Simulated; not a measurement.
# La4Ag4, r2SCAN: a self-consistent calculation at fixed positions

Program: an electronic-structure code (development build), plane waves with its own PAW datasets. The cell is strained, with displaced atoms. It was generated, and needn't be a real material.

## Input

Lengths are in Å, energies in eV and positions fractional. Keys for the starting density, mixing and convergence are left out.

```yaml
crystal:
  lattice:
    - [7.431473, 0.159978, 0.005055]
    - [0.159978, 7.539247, -0.006964]
    - [0.002528, -0.003482, 3.775433]
  atoms:
    - { symbol: La, position: [0.246226, 0.291557, 0.512929] }
    - { symbol: La, position: [0.245442, 0.769013, 0.473498] }
    - { symbol: La, position: [0.757398, 0.253479, 0.474714] }
    - { symbol: La, position: [0.753558, 0.78709, 0.588104] }
    - { symbol: Ag, position: [0.007464, 0.981542, 0.121438] }
    - { symbol: Ag, position: [0.997068, 0.473964, 0.06838] }
    - { symbol: Ag, position: [0.470544, 0.992232, 0.941256] }
    - { symbol: Ag, position: [0.507305, 0.450974, 0.966868] }
kpoints:
  mp_grid: { grid: [3, 3, 5], shift: [0.0, 0.5, 0.5] }
magnetization:
  spin_polarized: false
scf:
  occupations: { method: gaussian, width: 0.2651 }
  lower_state_search: "off"
hamiltonian:
  pseudopotentials: { kind: paw }
  xc: r2scan
basis:
  ecutwfc: 500
```

## Result

- Free energy: -55475.0758 eV per cell, -6934.3845 eV per atom (its zero depends on the PAW datasets)
- Energy extrapolated to zero smearing: -55474.9468 eV per cell
- Valence electrons: 120
- k-points at the start of the run: 23
- Spin: not polarised

Electrons near each atom are the smooth valence density's integral over a sphere (radii in Å: La 1.40, Ag 1.40). The spheres may overlap, only waves up to 11 Å⁻¹ are summed, and the values aren't ionic charges.

| Atom | Electrons |
|---|---|
| La 1 | 8.28 |
| La 2 | 8.27 |
| La 3 | 8.26 |
| La 4 | 8.22 |
| Ag 5 | 18.26 |
| Ag 6 | 18.21 |
| Ag 7 | 18.18 |
| Ag 8 | 18.19 |

Long-wave Fourier components of the smooth valence density, as its integral over the cell times exp(-iG·r), in electrons:

| h k l | d, Å | Re | Im |
|---|---|---|---|
| 0 1 0 | 7.534 | 1.58 | -5.36 |
| 1 0 0 | 7.426 | 1.40 | -2.97 |
| 1 1 0 | 5.406 | 0.54 | 1.14 |
| 1 -1 0 | 5.179 | -1.30 | -5.46 |
| 0 0 1 | 3.775 | 30.6 | -6.33 |
| 0 2 0 | 3.767 | 33.9 | 24.7 |
| 2 0 0 | 3.713 | 35.2 | 3.26 |
| 1 2 0 | 3.419 | 2.28 | -4.18 |
| 2 1 0 | 3.389 | -0.67 | 0.30 |
| 0 1 -1 | 3.378 | -1.43 | -2.48 |
| 0 1 1 | 3.373 | -3.87 | -4.74 |
| 1 0 1 | 3.367 | -5.86 | -24.1 |
| 1 0 -1 | 3.364 | -2.53 | 21.6 |
| 1 -2 0 | 3.303 | 0.11 | -1.07 |

This state isn't known to be the ground state.
